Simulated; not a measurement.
# In2Fe2O6, r2SCAN: a self-consistent calculation at fixed positions

Program: an electronic-structure code (development build), plane waves with its own PAW datasets. The cell is a slab in vacuum. It was generated, and needn't be a real material.

## Input

Lengths are in Å, energies in eV and positions fractional. Keys for the starting density, mixing and convergence are left out.

```yaml
crystal:
  lattice:
    - [13.009406, 0.0, 0.0]
    - [-0.519686, -3.404492, 0.0]
    - [0.0, 0.0, 19.11286433]
  atoms:
    - { symbol: In, position: [0.995268, 0.083048, 0.44472664] }
    - { symbol: In, position: [0.475913, 0.302617, 0.52143226] }
    - { symbol: Fe, position: [0.227225, 0.638039, 0.5311786] }
    - { symbol: Fe, position: [0.730088, 0.886139, 0.50078839] }
    - { symbol: O, position: [0.067272, 0.588409, 0.51287472] }
    - { symbol: O, position: [0.571627, 0.883636, 0.47806689] }
    - { symbol: O, position: [0.3762, 0.716121, 0.5538471] }
    - { symbol: O, position: [0.891562, 0.991374, 0.52913435] }
    - { symbol: O, position: [0.231465, 0.185605, 0.47822059] }
    - { symbol: O, position: [0.705243, 0.416208, 0.55527336] }
kpoints:
  mp_grid: { grid: [2, 5, 1], shift: [0.5, 0.0, 0.0] }
magnetization:
  spin_polarized: false
scf:
  occupations: { method: methfessel_paxton, width: 0.0223 }
  lower_state_search: "off"
hamiltonian:
  pseudopotentials: { kind: paw }
  xc: r2scan
efield:
  axis: 3
  dipole_correction: true
  amplitude: -0.031
basis:
  ecutwfc: 500
```

## Result

- Free energy: -23591.8178 eV per cell, -2359.1818 eV per atom (its zero depends on the PAW datasets)
- Energy extrapolated to zero smearing: -23591.8180 eV per cell
- Valence electrons: 94
- k-points at the start of the run: 5
- Spin: not polarised

Electrons near each atom are the smooth valence density's integral over a sphere (radii in Å: In 1.40, Fe 1.40, O 0.95). The spheres may overlap, only waves up to 11 Å⁻¹ are summed, and the values aren't ionic charges.

| Atom | Electrons |
|---|---|
| In 1 | 11.30 |
| In 2 | 11.20 |
| Fe 3 | 15.59 |
| Fe 4 | 15.31 |
| O 5 | 5.46 |
| O 6 | 5.53 |
| O 7 | 5.58 |
| O 8 | 5.41 |
| O 9 | 5.48 |
| O 10 | 5.42 |

Long-wave Fourier components of the smooth valence density, as its integral over the cell times exp(-iG·r), in electrons:

| h k l | d, Å | Re | Im |
|---|---|---|---|
| 0 0 1 | 19.113 | -90.8 | 4.56 |
| 1 0 0 | 12.860 | 0.01 | -1.91 |
| 1 0 1 | 10.670 | 2.02 | -3.53 |
| 1 0 -1 | 10.670 | -1.29 | 7.01 |
| 0 0 2 | 9.556 | 81.9 | -8.85 |
| 1 0 2 | 7.670 | -4.54 | 8.17 |
| 1 0 -2 | 7.670 | 1.82 | -10.7 |
| 2 0 0 | 6.430 | -8.02 | -5.51 |
| 0 0 3 | 6.371 | -69.0 | 12.6 |
| 2 0 1 | 6.095 | 6.43 | -0.24 |
| 2 0 -1 | 6.095 | 10.1 | 11.6 |
| 1 0 3 | 5.709 | 7.11 | -11.2 |
| 1 0 -3 | 5.709 | -1.87 | 12.1 |
| 2 0 2 | 5.335 | -5.43 | 4.68 |

This state isn't known to be the ground state.
